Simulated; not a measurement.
# Ag2F8Au2, a composed functional: a self-consistent calculation at fixed positions

Program: an electronic-structure code (development build), plane waves with its own PAW datasets. The cell matches entry 4331391 of the Crystallography Open Database, at 1.035 times its volume per atom.

## Input

Lengths are in Å, energies in eV and positions fractional. Keys for the starting density, mixing and convergence are left out.

```yaml
crystal:
  lattice:
    - [0.0, 5.858172, 0.0]
    - [5.858172, 0.0, 0.0]
    - [2.929086, 2.929086, -5.471058]
  atoms:
    - { symbol: Ag, position: [0.25, 0.25, 0.5] }
    - { symbol: Ag, position: [0.75, 0.75, 0.5] }
    - { symbol: F, position: [0.5478, 0.0478, 0.2392] }
    - { symbol: F, position: [0.0478, 0.213, 0.2392] }
    - { symbol: F, position: [0.213, 0.713, 0.2392] }
    - { symbol: F, position: [0.713, 0.5478, 0.2392] }
    - { symbol: F, position: [0.9522, 0.787, 0.7608] }
    - { symbol: F, position: [0.4522, 0.9522, 0.7608] }
    - { symbol: F, position: [0.287, 0.4522, 0.7608] }
    - { symbol: F, position: [0.787, 0.287, 0.7608] }
    - { symbol: Au, position: [0.5, 0.0, 0.0] }
    - { symbol: Au, position: [0.0, 0.5, 0.0] }
kpoints:
  mp_grid: { grid: [4, 4, 4], shift: [0.0, 0.0, 0.0] }
magnetization:
  spin_polarized: false
scf:
  occupations: { method: fermi_dirac, width: 0.0319 }
  lower_state_search: "off"
hamiltonian:
  pseudopotentials: { kind: paw }
  xc: { exchange: r2scan, correlation: pbesol }
basis:
  ecutwfc: 500
```

## Result

- Free energy: -48062.3823 eV per cell, -4005.1985 eV per atom (its zero depends on the PAW datasets)
- Energy extrapolated to zero smearing: -48062.3823 eV per cell
- Valence electrons: 132
- k-points at the start of the run: 13
- Spin: not polarised

Electrons near each atom are the smooth valence density's integral over a sphere (radii in Å: Ag 1.40, F 0.96, Au 1.40). The spheres may overlap, only waves up to 11 Å⁻¹ are summed, and the values aren't ionic charges.

| Atom | Electrons |
|---|---|
| Ag 1 | 17.71 |
| Ag 2 | 17.71 |
| F 3 | 6.74 |
| F 4 | 6.74 |
| F 5 | 6.74 |
| F 6 | 6.74 |
| F 7 | 6.74 |
| F 8 | 6.74 |
| F 9 | 6.74 |
| F 10 | 6.74 |
| Au 11 | 18.38 |
| Au 12 | 18.38 |

Long-wave Fourier components of the smooth valence density, as its integral over the cell times exp(-iG·r), in electrons:

| h k l | d, Å | Re | Im |
|---|---|---|---|
| 0 0 1 | 5.471 | 2.39 | 0.00 |
| 1 1 1 | 4.142 | -10.5 | 0.00 |
| 1 -1 0 | 4.142 | -10.5 | 0.00 |
| 1 1 0 | 3.303 | -52.6 | 0.00 |
| 1 1 2 | 3.303 | -52.6 | 0.00 |
| 1 -1 1 | 3.303 | -52.6 | 0.00 |
| 1 -1 -1 | 3.303 | -52.6 | 0.00 |
| 0 2 1 | 2.929 | 25.6 | 0.00 |
| 2 0 1 | 2.929 | 25.6 | 0.00 |
| 0 0 2 | 2.736 | 4.01 | 0.00 |
| 0 2 0 | 2.582 | -4.22 | 0.00 |
| 0 2 2 | 2.582 | -4.22 | 0.00 |
| 2 0 0 | 2.582 | -4.22 | 0.00 |
| 2 0 2 | 2.582 | -4.22 | 0.00 |

This state isn't known to be the ground state.
